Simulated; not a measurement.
# Cu2Nb2S4, a composed functional: a self-consistent calculation at fixed positions

Program: an electronic-structure code (development build), plane waves with its own PAW datasets. The cell is a known structure type with other elements put in, at an estimated volume. It was generated, and needn't be a real material.

## Input

Lengths are in Å, energies in eV and positions fractional. Keys for the starting density, mixing and convergence are left out.

```yaml
crystal:
  lattice:
    - [0.0, 5.469089, 0.0]
    - [5.469089, 0.0, 0.0]
    - [2.734545, 2.734545, -5.354654]
  atoms:
    - { symbol: Cu, position: [0.0, 0.0, 0.0] }
    - { symbol: Cu, position: [0.75, 0.25, 0.5] }
    - { symbol: Nb, position: [0.5, 0.5, 0.0] }
    - { symbol: Nb, position: [0.25, 0.75, 0.5] }
    - { symbol: S, position: [0.375, 0.393, 0.75] }
    - { symbol: S, position: [0.607, 0.125, 0.25] }
    - { symbol: S, position: [0.875, 0.857, 0.75] }
    - { symbol: S, position: [0.143, 0.625, 0.25] }
kpoints:
  mp_grid: { grid: [4, 4, 4], shift: [0.0, 0.0, 0.5] }
magnetization:
  spin_polarized: false
scf:
  occupations: { method: fermi_dirac, width: 0.0184 }
  lower_state_search: "off"
hamiltonian:
  pseudopotentials: { kind: paw }
  xc: { exchange: b88, correlation: lyp }
basis:
  ecutwfc: 420
```

## Result

- Free energy: -26028.3697 eV per cell, -3253.5462 eV per atom (its zero depends on the PAW datasets)
- Energy extrapolated to zero smearing: -26028.3667 eV per cell
- Valence electrons: 88
- k-points at the start of the run: 11
- Spin: not polarised

Electrons near each atom are the smooth valence density's integral over a sphere (radii in Å: Cu 1.40, Nb 1.40, S 1.32). The spheres may overlap, only waves up to 11 Å⁻¹ are summed, and the values aren't ionic charges.

| Atom | Electrons |
|---|---|
| Cu 1 | 18.49 |
| Cu 2 | 18.49 |
| Nb 3 | 11.77 |
| Nb 4 | 11.77 |
| S 5 | 5.68 |
| S 6 | 5.68 |
| S 7 | 5.68 |
| S 8 | 5.68 |

Long-wave Fourier components of the smooth valence density, as its integral over the cell times exp(-iG·r), in electrons:

| h k l | d, Å | Re | Im |
|---|---|---|---|
| 0 1 0 | 4.871 | 6.39 | -6.39 |
| 0 1 1 | 4.871 | 6.39 | 6.39 |
| 1 0 0 | 4.871 | 6.39 | 6.39 |
| 1 0 1 | 4.871 | 6.39 | -6.39 |
| 1 1 0 | 3.135 | 43.9 | 11.4 |
| 1 1 2 | 3.135 | 43.9 | -11.4 |
| 1 -1 1 | 3.135 | 43.9 | 11.4 |
| 1 -1 -1 | 3.135 | 43.9 | -11.4 |
| 0 1 2 | 2.989 | 8.18 | -8.18 |
| 0 1 -1 | 2.989 | 8.18 | 8.18 |
| 1 0 2 | 2.989 | 8.18 | 8.18 |
| 1 0 -1 | 2.989 | 8.18 | -8.18 |
| 0 2 1 | 2.735 | 31.4 | 0.00 |
| 2 0 1 | 2.735 | 31.4 | 0.00 |

This state isn't known to be the ground state.
